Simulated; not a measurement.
# HoNiBi, PBE: a self-consistent calculation at fixed positions

Program: an electronic-structure code (development build), plane waves with its own PAW datasets. The cell is a known structure type with other elements put in, at an estimated volume. It was generated, and needn't be a real material.

## Input

Lengths are in Å, energies in eV and positions fractional. Keys for the starting density, mixing and convergence are left out.

```yaml
crystal:
  lattice:
    - [0.0, 3.197904, 3.197904]
    - [3.197904, 0.0, 3.197904]
    - [3.197904, 3.197904, 0.0]
  atoms:
    - { symbol: Ho, position: [0.5, 0.5, 0.5] }
    - { symbol: Ni, position: [0.25, 0.25, 0.25] }
    - { symbol: Bi, position: [0.0, 0.0, 0.0] }
kpoints:
  mp_grid: { grid: [5, 5, 5], shift: [0.0, 0.0, 0.0] }
magnetization:
  spin_polarized: false
scf:
  occupations: { method: cold, width: 0.0136 }
  lower_state_search: "off"
hamiltonian:
  pseudopotentials: { kind: paw }
  xc: pbe
basis:
  ecutwfc: 420
```

## Result

- Free energy: -29554.3215 eV per cell, -9851.4405 eV per atom (its zero depends on the PAW datasets)
- Energy extrapolated to zero smearing: -29554.3211 eV per cell
- Valence electrons: 54
- k-points at the start of the run: 10
- Spin: not polarised

Electrons near each atom are the smooth valence density's integral over a sphere (radii in Å: Ho 1.40, Ni 1.38, Bi 1.40). The spheres may overlap, only waves up to 11 Å⁻¹ are summed, and the values aren't ionic charges.

| Atom | Electrons |
|---|---|
| Ho 1 | 19.07 |
| Ni 2 | 17.72 |
| Bi 3 | 13.05 |

Long-wave Fourier components of the smooth valence density, as its integral over the cell times exp(-iG·r), in electrons:

| h k l | d, Å | Re | Im |
|---|---|---|---|
| 0 0 1 | 3.693 | -5.76 | -14.9 |
| 0 1 0 | 3.693 | -5.76 | -14.9 |
| 1 0 0 | 3.693 | -5.76 | -14.9 |
| 1 1 1 | 3.693 | -5.76 | 14.9 |
| 0 1 1 | 3.198 | 8.55 | 0.00 |
| 1 0 1 | 3.198 | 8.55 | 0.00 |
| 1 1 0 | 3.198 | 8.55 | 0.00 |
| 0 1 -1 | 2.261 | 27.6 | 0.00 |
| 1 0 -1 | 2.261 | 27.6 | 0.00 |
| 1 1 2 | 2.261 | 27.6 | 0.00 |
| 1 2 1 | 2.261 | 27.6 | 0.00 |
| 1 -1 0 | 2.261 | 27.6 | 0.00 |
| 2 1 1 | 2.261 | 27.6 | 0.00 |
| 0 1 2 | 1.928 | -4.97 | 10.1 |

This state isn't known to be the ground state.
